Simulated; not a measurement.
# Cl2Mg, r2SCAN: a self-consistent calculation at fixed positions

Program: an electronic-structure code (development build), plane waves with its own PAW datasets. The cell is strained, with displaced atoms. It was generated, and needn't be a real material.

## Input

Lengths are in Å, energies in eV and positions fractional. Keys for the starting density, mixing and convergence are left out.

```yaml
crystal:
  lattice:
    - [1.867192, 3.149542, 0.031036]
    - [-1.815793, 3.119867, 0.008143]
    - [0.020205, -2.052907, 5.825995]
  atoms:
    - { symbol: Cl, position: [0.260594, 0.253088, 0.8257] }
    - { symbol: Cl, position: [0.708387, 0.694044, 0.151867] }
    - { symbol: Mg, position: [0.999076, 0.014698, 0.012547] }
kpoints:
  mp_grid: { grid: [6, 6, 3], shift: [0.5, 0.5, 0.0] }
magnetization:
  spin_polarized: false
scf:
  occupations: { method: fermi_dirac }
  lower_state_search: "off"
hamiltonian:
  pseudopotentials: { kind: paw }
  xc: r2scan
basis:
  ecutwfc: 500
```

## Result

- Free energy: -4098.2264 eV per cell, -1366.0755 eV per atom (its zero depends on the PAW datasets)
- Energy extrapolated to zero smearing: -4098.2264 eV per cell
- Valence electrons: 24
- k-points at the start of the run: 54
- Spin: not polarised

Electrons near each atom are the smooth valence density's integral over a sphere (radii in Å: Cl 1.28, Mg 1.40). The spheres may overlap, only waves up to 11 Å⁻¹ are summed, and the values aren't ionic charges.

| Atom | Electrons |
|---|---|
| Cl 1 | 6.43 |
| Cl 2 | 6.49 |
| Mg 3 | 9.71 |

Long-wave Fourier components of the smooth valence density, as its integral over the cell times exp(-iG·r), in electrons:

| h k l | d, Å | Re | Im |
|---|---|---|---|
| 0 0 1 | 5.838 | 14.8 | -0.21 |
| 1 0 0 | 3.155 | 5.98 | -0.07 |
| 0 1 0 | 3.101 | 5.75 | -0.89 |
| 1 1 -1 | 3.079 | 5.70 | -0.36 |
| 1 0 -1 | 2.987 | 0.45 | 0.40 |
| 0 1 -1 | 2.971 | 0.48 | -0.77 |
| 1 1 0 | 2.963 | 0.64 | -2.36 |
| 0 0 2 | 2.919 | 3.98 | -1.54 |
| 1 0 1 | 2.604 | 10.9 | 0.22 |
| 0 1 1 | 2.553 | 10.4 | -0.19 |
| 1 1 -2 | 2.534 | 10.4 | 0.95 |
| 1 1 1 | 2.350 | 2.83 | -2.25 |
| 0 1 -2 | 2.349 | 2.68 | 0.27 |
| 1 0 -2 | 2.342 | 2.55 | 1.16 |

This state isn't known to be the ground state.
